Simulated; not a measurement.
# Gd2Br6, a composed functional: a self-consistent calculation at fixed positions

Program: an electronic-structure code (development build), plane waves with its own PAW datasets. The cell is a known structure type with other elements put in, at an estimated volume. It was generated, and needn't be a real material.

## Input

Lengths are in Å, energies in eV and positions fractional. Keys for the starting density, mixing and convergence are left out.

```yaml
crystal:
  lattice:
    - [3.652163, 6.304651, 0.0]
    - [3.652163, -6.304651, 0.0]
    - [2.414453, 0.0, -6.33909]
  atoms:
    - { symbol: Gd, position: [0.1662, 0.8338, 0.0] }
    - { symbol: Gd, position: [0.8338, 0.1662, 0.0] }
    - { symbol: Br, position: [0.2199, 0.2199, 0.7525] }
    - { symbol: Br, position: [0.7801, 0.7801, 0.2475] }
    - { symbol: Br, position: [0.4187, 0.0635, 0.2463] }
    - { symbol: Br, position: [0.9365, 0.5813, 0.7537] }
    - { symbol: Br, position: [0.5813, 0.9365, 0.7537] }
    - { symbol: Br, position: [0.0635, 0.4187, 0.2463] }
kpoints:
  mp_grid: { grid: [3, 3, 3], shift: [0.5, 0.5, 0.0] }
magnetization:
  spin_polarized: false
scf:
  occupations: { method: methfessel_paxton, width: 0.0689 }
  lower_state_search: "off"
hamiltonian:
  pseudopotentials: { kind: paw }
  xc:
    exchange: { pbe: { weight: 1.0, kappa: 0.557, mu: 0.1531 } }
    correlation: pbe
basis:
  ecutwfc: 420
```

## Result

- Free energy: -34958.3728 eV per cell, -4369.7966 eV per atom (its zero depends on the PAW datasets)
- Energy extrapolated to zero smearing: -34958.3588 eV per cell
- Valence electrons: 78
- k-points at the start of the run: 10
- Spin: not polarised

Electrons near each atom are the smooth valence density's integral over a sphere (radii in Å: Gd 1.40, Br 1.40). The spheres may overlap, only waves up to 11 Å⁻¹ are summed, and the values aren't ionic charges.

| Atom | Electrons |
|---|---|
| Gd 1 | 15.79 |
| Gd 2 | 15.79 |
| Br 3 | 6.07 |
| Br 4 | 6.07 |
| Br 5 | 6.07 |
| Br 6 | 6.07 |
| Br 7 | 6.07 |
| Br 8 | 6.07 |

Long-wave Fourier components of the smooth valence density, as its integral over the cell times exp(-iG·r), in electrons:

| h k l | d, Å | Re | Im |
|---|---|---|---|
| 0 0 1 | 6.339 | 31.5 | 0.00 |
| 1 -1 0 | 6.305 | -17.8 | 0.00 |
| 0 1 0 | 6.003 | 17.8 | 0.00 |
| 1 0 0 | 6.003 | 17.8 | 0.00 |
| 0 1 1 | 5.257 | 15.6 | 0.00 |
| 1 0 1 | 5.257 | 15.6 | 0.00 |
| 1 -1 1 | 4.470 | -13.5 | 0.00 |
| 1 -1 -1 | 4.470 | -13.5 | 0.00 |
| 0 1 -1 | 3.804 | 11.6 | 0.00 |
| 1 0 -1 | 3.804 | 11.6 | 0.00 |
| 1 1 1 | 3.584 | 24.4 | 0.00 |
| 1 -2 0 | 3.579 | -23.2 | 0.00 |
| 2 -1 0 | 3.579 | -23.2 | 0.00 |
| 1 1 0 | 3.413 | 2.65 | 0.00 |

This state isn't known to be the ground state.
